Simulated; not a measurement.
# Cd2Ti2O6, a composed functional: a self-consistent calculation at fixed positions

Program: an electronic-structure code (development build), plane waves with its own PAW datasets. The cell is a slab in vacuum. It was generated, and needn't be a real material.

## Input

Lengths are in Å, energies in eV and positions fractional. Keys for the starting density, mixing and convergence are left out.

```yaml
crystal:
  lattice:
    - [3.834797, 0.0, 0.0]
    - [0.105858, 3.829464, 0.0]
    - [0.0, 0.0, 15.716626]
  atoms:
    - { symbol: Cd, position: [0.991295, 0.992335, 0.185138] }
    - { symbol: Cd, position: [0.935608, 4.1e-05, 0.425418] }
    - { symbol: Ti, position: [0.512193, 0.48736, 0.063854] }
    - { symbol: Ti, position: [0.501422, 0.467999, 0.307856] }
    - { symbol: O, position: [0.984287, 0.988664, 0.06699] }
    - { symbol: O, position: [0.96949, 0.968425, 0.30935] }
    - { symbol: O, position: [0.472336, 0.952617, 0.188911] }
    - { symbol: O, position: [0.44311, 0.951335, 0.431197] }
    - { symbol: O, position: [0.005482, 0.494922, 0.178301] }
    - { symbol: O, position: [0.964347, 0.49204, 0.423837] }
kpoints:
  mp_grid: { grid: [5, 5, 1], shift: [0.0, 0.0, 0.0] }
magnetization:
  spin_polarized: false
scf:
  occupations: { method: fermi_dirac, width: 0.0195 }
  lower_state_search: "off"
hamiltonian:
  pseudopotentials: { kind: paw }
  xc: { exchange: { rpbe: 0.29, pbe: 0.71 }, correlation: lyp }
basis:
  ecutwfc: 420
```

## Result

- Free energy: -24906.6921 eV per cell, -2490.6692 eV per atom (its zero depends on the PAW datasets)
- Energy extrapolated to zero smearing: -24906.6789 eV per cell
- Valence electrons: 100
- k-points at the start of the run: 13
- Spin: not polarised

Electrons near each atom are the smooth valence density's integral over a sphere (radii in Å: Cd 1.40, Ti 1.40, O 0.95). The spheres may overlap, only waves up to 11 Å⁻¹ are summed, and the values aren't ionic charges.

| Atom | Electrons |
|---|---|
| Cd 1 | 20.51 |
| Cd 2 | 20.16 |
| Ti 3 | 10.23 |
| Ti 4 | 10.20 |
| O 5 | 5.60 |
| O 6 | 5.77 |
| O 7 | 5.74 |
| O 8 | 5.66 |
| O 9 | 5.74 |
| O 10 | 5.68 |

Long-wave Fourier components of the smooth valence density, as its integral over the cell times exp(-iG·r), in electrons:

| h k l | d, Å | Re | Im |
|---|---|---|---|
| 0 0 1 | 15.717 | -5.80 | -66.4 |
| 0 0 2 | 7.858 | -3.31 | 0.98 |
| 0 0 3 | 5.239 | -13.0 | -25.9 |
| 0 0 4 | 3.929 | -8.55 | 23.0 |
| 1 0 0 | 3.833 | 22.8 | 7.38 |
| 0 1 0 | 3.829 | 23.6 | 2.39 |
| 1 0 1 | 3.724 | -4.19 | -20.0 |
| 1 0 -1 | 3.724 | -11.6 | 11.9 |
| 0 1 1 | 3.721 | -7.89 | -16.5 |
| 0 1 -1 | 3.721 | -11.2 | 15.7 |
| 1 0 2 | 3.445 | -5.92 | 3.29 |
| 1 0 -2 | 3.445 | 2.49 | 2.81 |
| 0 1 2 | 3.442 | -0.78 | 1.18 |
| 0 1 -2 | 3.442 | -2.09 | -1.82 |

This state isn't known to be the ground state.
